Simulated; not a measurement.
# La2Pt4, PBE: a self-consistent calculation at fixed positions

Program: an electronic-structure code (development build), plane waves with its own PAW datasets. The cell is strained, with displaced atoms. It was generated, and needn't be a real material.

## Input

Lengths are in Å, energies in eV and positions fractional. Keys for the starting density, mixing and convergence are left out.

```yaml
crystal:
  lattice:
    - [-0.016176, 3.927581, 3.916798]
    - [3.884084, 0.006152, 3.894469]
    - [3.894986, 3.916153, -0.004749]
  atoms:
    - { symbol: La, position: [0.0074, 0.994271, 0.995493] }
    - { symbol: La, position: [0.245178, 0.281322, 0.226235] }
    - { symbol: Pt, position: [0.598682, 0.632333, 0.634668] }
    - { symbol: Pt, position: [0.119237, 0.628197, 0.59898] }
    - { symbol: Pt, position: [0.646882, 0.606452, 0.123969] }
    - { symbol: Pt, position: [0.608793, 0.133656, 0.639616] }
kpoints:
  mp_grid: { grid: [4, 4, 4], shift: [0.0, 0.5, 0.0] }
magnetization:
  spin_polarized: false
scf:
  occupations: { method: fermi_dirac }
  lower_state_search: "off"
hamiltonian:
  pseudopotentials: { kind: paw }
  xc: pbe
basis:
  ecutwfc: 420
```

## Result

- Free energy: -62598.5041 eV per cell, -10433.0840 eV per atom (its zero depends on the PAW datasets)
- Energy extrapolated to zero smearing: -62598.4595 eV per cell
- Valence electrons: 94
- k-points at the start of the run: 32
- Spin: not polarised

Electrons near each atom are the smooth valence density's integral over a sphere (radii in Å: La 1.40, Pt 1.40). The spheres may overlap, only waves up to 11 Å⁻¹ are summed, and the values aren't ionic charges.

| Atom | Electrons |
|---|---|
| La 1 | 8.31 |
| La 2 | 8.32 |
| Pt 3 | 17.06 |
| Pt 4 | 17.05 |
| Pt 5 | 17.06 |
| Pt 6 | 17.05 |

Long-wave Fourier components of the smooth valence density, as its integral over the cell times exp(-iG·r), in electrons:

| h k l | d, Å | Re | Im |
|---|---|---|---|
| 1 0 0 | 4.532 | -13.9 | 11.9 |
| 0 0 1 | 4.514 | -12.3 | 13.5 |
| 1 1 1 | 4.507 | -12.6 | -13.8 |
| 0 1 0 | 4.497 | -15.8 | 12.7 |
| 1 0 1 | 3.919 | 0.71 | -1.48 |
| 1 1 0 | 3.908 | 0.53 | 1.00 |
| 0 1 1 | 3.898 | 0.77 | 0.64 |
| 2 1 1 | 2.773 | 7.13 | -5.43 |
| 1 0 -1 | 2.769 | 6.46 | 6.27 |
| 1 -1 0 | 2.765 | 6.20 | -2.06 |
| 1 1 2 | 2.762 | 6.00 | 2.74 |
| 0 1 -1 | 2.761 | 6.40 | -4.32 |
| 1 2 1 | 2.750 | 6.43 | 2.92 |
| 2 0 1 | 2.367 | 8.29 | 18.9 |

This state isn't known to be the ground state.
